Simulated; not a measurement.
# VF6Cs2Tl, PBE: a self-consistent calculation at fixed positions

Program: an electronic-structure code (development build), plane waves with its own PAW datasets. The cell is strained, with displaced atoms. It was generated, and needn't be a real material.

## Input

Lengths are in Å, energies in eV and positions fractional. Keys for the starting density, mixing and convergence are left out.

```yaml
crystal:
  lattice:
    - [0.009182, 4.48176, 4.473178]
    - [4.470129, 0.080376, 4.401984]
    - [4.530388, 4.470825, 0.020117]
  atoms:
    - { symbol: V, position: [0.969752, 0.987682, 0.019086] }
    - { symbol: F, position: [0.801182, 0.230463, 0.172868] }
    - { symbol: F, position: [0.213693, 0.814973, 0.204732] }
    - { symbol: F, position: [0.206729, 0.762894, 0.803902] }
    - { symbol: F, position: [0.778431, 0.217658, 0.793568] }
    - { symbol: F, position: [0.207052, 0.215914, 0.778351] }
    - { symbol: F, position: [0.76916, 0.830462, 0.185743] }
    - { symbol: Cs, position: [0.26473, 0.23822, 0.259087] }
    - { symbol: Cs, position: [0.725723, 0.775043, 0.744096] }
    - { symbol: Tl, position: [0.490971, 0.495452, 0.49005] }
kpoints:
  mp_grid: { grid: [4, 4, 4], shift: [0.0, 0.0, 0.0] }
magnetization:
  spin_polarized: false
scf:
  occupations: { method: fermi_dirac, width: 0.0102 }
  lower_state_search: "off"
hamiltonian:
  pseudopotentials: { kind: paw }
  xc: pbe
total_charge: 1
basis:
  ecutwfc: 420
```

## Result

- Free energy: -30563.8020 eV per cell, -3056.3802 eV per atom (its zero depends on the PAW datasets)
- Energy extrapolated to zero smearing: -30563.7951 eV per cell
- Valence electrons: 85
- k-points at the start of the run: 36
- Spin: not polarised

Electrons near each atom are the smooth valence density's integral over a sphere (radii in Å: V 1.40, F 0.96, Cs 1.40, Tl 1.40). The spheres may overlap, only waves up to 11 Å⁻¹ are summed, and the values aren't ionic charges.

| Atom | Electrons |
|---|---|
| V 1 | 14.24 |
| F 2 | 6.72 |
| F 3 | 6.69 |
| F 4 | 6.68 |
| F 5 | 6.71 |
| F 6 | 6.68 |
| F 7 | 6.85 |
| Cs 8 | 6.68 |
| Cs 9 | 6.68 |
| Tl 10 | 11.16 |

Long-wave Fourier components of the smooth valence density, as its integral over the cell times exp(-iG·r), in electrons:

| h k l | d, Å | Re | Im |
|---|---|---|---|
| 1 1 1 | 5.184 | 9.57 | 0.10 |
| 1 0 0 | 5.170 | 7.79 | 1.36 |
| 0 0 1 | 5.152 | 12.3 | -0.89 |
| 0 1 0 | 5.060 | 11.5 | -0.69 |
| 0 1 1 | 4.495 | 23.1 | -1.67 |
| 1 0 1 | 4.435 | 22.6 | 4.20 |
| 1 1 0 | 4.427 | 22.8 | 3.20 |
| 1 1 2 | 3.182 | 14.2 | 2.71 |
| 1 0 -1 | 3.173 | 14.8 | 4.12 |
| 2 1 1 | 3.166 | 12.4 | 4.08 |
| 1 2 1 | 3.136 | 13.1 | 0.70 |
| 1 -1 0 | 3.132 | 12.6 | 3.21 |
| 0 1 -1 | 3.101 | 14.4 | 3.83 |
| 0 1 2 | 2.719 | -2.16 | -3.61 |

This state isn't known to be the ground state.
